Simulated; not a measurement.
# CaTe, PBE: a self-consistent calculation at fixed positions

Program: an electronic-structure code (development build), plane waves with its own PAW datasets. The cell is strained, with displaced atoms. It was generated, and needn't be a real material.

## Input

Lengths are in Å, energies in eV and positions fractional. Keys for the starting density, mixing and convergence are left out.

```yaml
crystal:
  lattice:
    - [-0.150203, 3.264367, 3.277392]
    - [3.193578, -0.052203, 3.179392]
    - [3.021823, 2.994612, 0.119552]
  atoms:
    - { symbol: Ca, position: [0.976469, 0.94373, 0.969599] }
    - { symbol: Te, position: [0.431985, 0.582869, 0.489279] }
kpoints:
  mp_grid: { grid: [5, 5, 5], shift: [0.5, 0.5, 0.0] }
magnetization:
  spin_polarized: false
scf:
  occupations: { method: fermi_dirac }
  lower_state_search: "off"
hamiltonian:
  pseudopotentials: { kind: paw }
  xc: pbe
basis:
  ecutwfc: 420
```

## Result

- Free energy: -8799.4878 eV per cell, -4399.7439 eV per atom (its zero depends on the PAW datasets)
- Energy extrapolated to zero smearing: -8799.4878 eV per cell
- Valence electrons: 26
- k-points at the start of the run: 63
- Spin: not polarised

Electrons near each atom are the smooth valence density's integral over a sphere (radii in Å: Ca 1.40, Te 1.40). The spheres may overlap, only waves up to 11 Å⁻¹ are summed, and the values aren't ionic charges.

| Atom | Electrons |
|---|---|
| Ca 1 | 8.51 |
| Te 2 | 14.31 |

Long-wave Fourier components of the smooth valence density, as the integral over the cell of the density times exp(-iG·r), in electrons:

| h k l | d, Å | Re | Im |
|---|---|---|---|
| 1 0 0 | 3.856 | -3.82 | -3.79 |
| 0 1 0 | 3.700 | -3.53 | 7.86 |
| 1 1 1 | 3.621 | -6.03 | 4.43 |
| 0 0 1 | 3.441 | -4.42 | 0.47 |
| 0 1 1 | 3.170 | 13.9 | -1.32 |
| 1 1 0 | 3.163 | 15.0 | 1.88 |
| 1 0 1 | 3.138 | 14.1 | 6.60 |
| 1 -1 0 | 2.353 | 8.58 | 5.01 |
| 2 1 1 | 2.309 | 9.47 | 6.03 |
| 1 2 1 | 2.253 | 8.03 | 0.07 |
| 1 0 -1 | 2.226 | 10.5 | 2.23 |
| 0 1 -1 | 2.154 | 9.41 | -2.99 |
| 1 1 2 | 2.125 | 8.91 | 3.29 |
| 2 0 1 | 1.987 | -0.36 | -2.99 |

This state isn't known to be the ground state.
